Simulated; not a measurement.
# Co4Nb4Sn4, PBE: a self-consistent calculation at fixed positions

Program: an electronic-structure code (development build), plane waves with its own PAW datasets. The cell is strained, with displaced atoms. It was generated, and needn't be a real material.

## Input

Lengths are in Å, energies in eV and positions fractional. Keys for the starting density, mixing and convergence are left out.

```yaml
crystal:
  lattice:
    - [-2.929215, 5.957842, 2.962609]
    - [2.705642, -2.928563, 5.600929]
    - [2.863062, 2.973872, -0.056055]
  atoms:
    - { symbol: Co, position: [0.243264, 0.379801, 0.88237] }
    - { symbol: Co, position: [0.25501, 0.867222, 0.365616] }
    - { symbol: Co, position: [0.747084, 0.126163, 0.636977] }
    - { symbol: Co, position: [0.75118, 0.626951, 0.127002] }
    - { symbol: Nb, position: [0.119879, 0.183613, 0.436957] }
    - { symbol: Nb, position: [0.131261, 0.694064, 0.933292] }
    - { symbol: Nb, position: [0.616044, 0.936929, 0.202835] }
    - { symbol: Nb, position: [0.621228, 0.436004, 0.69086] }
    - { symbol: Sn, position: [0.002526, 0.001317, 0.992508] }
    - { symbol: Sn, position: [0.994983, 0.496979, 0.502119] }
    - { symbol: Sn, position: [0.49866, 0.749545, 0.744419] }
    - { symbol: Sn, position: [0.503741, 0.252973, 0.247431] }
kpoints:
  mp_grid: { grid: [3, 3, 5], shift: [0.0, 0.5, 0.0] }
magnetization:
  spin_polarized: false
scf:
  occupations: { method: fermi_dirac }
  lower_state_search: "off"
hamiltonian:
  pseudopotentials: { kind: paw }
  xc: pbe
basis:
  ecutwfc: 420
```

## Result

- Free energy: -62798.9748 eV per cell, -5233.2479 eV per atom (its zero depends on the PAW datasets)
- Energy extrapolated to zero smearing: -62798.8817 eV per cell
- Valence electrons: 176
- k-points at the start of the run: 23
- Spin: not polarised

Electrons near each atom are the smooth valence density's integral over a sphere (radii in Å: Co 1.39, Nb 1.40, Sn 1.40). The spheres may overlap, only waves up to 11 Å⁻¹ are summed, and the values aren't ionic charges.

| Atom | Electrons |
|---|---|
| Co 1 | 16.98 |
| Co 2 | 17.07 |
| Co 3 | 17.01 |
| Co 4 | 16.95 |
| Nb 5 | 12.05 |
| Nb 6 | 12.09 |
| Nb 7 | 12.07 |
| Nb 8 | 12.09 |
| Sn 9 | 12.91 |
| Sn 10 | 12.86 |
| Sn 11 | 12.95 |
| Sn 12 | 12.91 |

Long-wave Fourier components of the smooth valence density, as the integral over the cell of the density times exp(-iG·r), in electrons:

| h k l | d, Å | Re | Im |
|---|---|---|---|
| 1 0 0 | 6.822 | -0.70 | -0.30 |
| 0 1 0 | 6.768 | -0.40 | 0.82 |
| 1 -1 0 | 5.274 | -2.38 | 1.09 |
| 1 1 0 | 4.441 | 1.44 | -1.18 |
| 1 0 1 | 3.964 | 0.01 | -0.35 |
| 0 0 1 | 3.931 | 0.80 | 0.12 |
| 1 -1 1 | 3.562 | -0.33 | -0.63 |
| 0 1 1 | 3.413 | 1.19 | -0.48 |
| 2 0 0 | 3.411 | -16.3 | -31.6 |
| 0 1 -1 | 3.386 | -18.2 | 29.0 |
| 0 2 0 | 3.384 | -1.33 | 0.75 |
| 1 1 1 | 3.294 | -17.4 | 31.4 |
| 2 -1 0 | 3.278 | 3.68 | 1.49 |
| 1 -2 0 | 3.260 | -18.1 | 29.4 |

This state isn't known to be the ground state. Spin polarisation was switched off, and a magnetic state may lie much lower.
